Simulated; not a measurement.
# Cl6Ga, r2SCAN: a self-consistent calculation at fixed positions

Program: an electronic-structure code (development build), plane waves with its own PAW datasets. The cell is a crystal's, with a point defect. It was generated, and needn't be a real material.

## Input

Lengths are in Å, energies in eV and positions fractional. Keys for the starting density, mixing and convergence are left out.

```yaml
crystal:
  lattice:
    - [0.012302, 6.621429, -0.005879]
    - [5.783121, -3.299994, 0.01152]
    - [-1.805556, 3.312286, -5.546663]
  atoms:
    - { symbol: Cl, position: [0.731754, 0.004007, 0.000943] }
    - { symbol: Cl, position: [0.267003, 0.998875, 0.994512] }
    - { symbol: Cl, position: [0.297342, 0.175255, 0.553246] }
    - { symbol: Cl, position: [0.688643, 0.825662, 0.437403] }
    - { symbol: Cl, position: [0.17881, 0.540324, 0.18141] }
    - { symbol: Cl, position: [0.825192, 0.428585, 0.794205] }
    - { symbol: Ga, position: [0.356161, 0.915698, 0.228905] }
kpoints:
  mp_grid: { grid: [4, 3, 3], shift: [0.0, 0.5, 0.5] }
magnetization:
  spin_polarized: false
scf:
  occupations: { method: fermi_dirac }
  lower_state_search: "off"
hamiltonian:
  pseudopotentials: { kind: paw }
  xc: r2scan
basis:
  ecutwfc: 500
```

## Result

- Free energy: -10293.2171 eV per cell, -1470.4596 eV per atom (its zero depends on the PAW datasets)
- Energy extrapolated to zero smearing: -10292.9882 eV per cell
- Valence electrons: 55
- k-points at the start of the run: 19
- Spin: not polarised

Electrons near each atom are the smooth valence density's integral over a sphere (radii in Å: Cl 1.28, Ga 1.40). The spheres may overlap, only waves up to 11 Å⁻¹ are summed, and the values aren't ionic charges.

| Atom | Electrons |
|---|---|
| Cl 1 | 6.15 |
| Cl 2 | 6.05 |
| Cl 3 | 6.29 |
| Cl 4 | 5.86 |
| Cl 5 | 6.21 |
| Cl 6 | 5.83 |
| Ga 7 | 12.79 |

Long-wave Fourier components of the smooth valence density, as its integral over the cell times exp(-iG·r), in electrons:

| h k l | d, Å | Re | Im |
|---|---|---|---|
| 0 0 1 | 5.541 | 6.08 | -11.0 |
| 0 1 0 | 5.500 | 15.5 | 4.49 |
| 1 0 0 | 5.421 | -6.95 | -9.06 |
| 1 -1 1 | 5.411 | -6.50 | 9.33 |
| 1 0 1 | 4.758 | -10.7 | 5.52 |
| 1 -1 0 | 4.741 | -11.7 | -2.80 |
| 0 1 -1 | 4.706 | -8.24 | 9.79 |
| 0 1 1 | 3.408 | 12.9 | -7.29 |
| 1 -1 2 | 3.353 | 15.0 | 5.93 |
| 1 0 -1 | 3.351 | 13.2 | -7.37 |
| 1 1 0 | 3.339 | -10.7 | -9.63 |
| 1 -2 1 | 3.329 | -8.94 | 8.77 |
| 2 -1 1 | 3.311 | 17.1 | -1.18 |
| 1 0 2 | 2.893 | -8.62 | 6.64 |

This state isn't known to be the ground state.
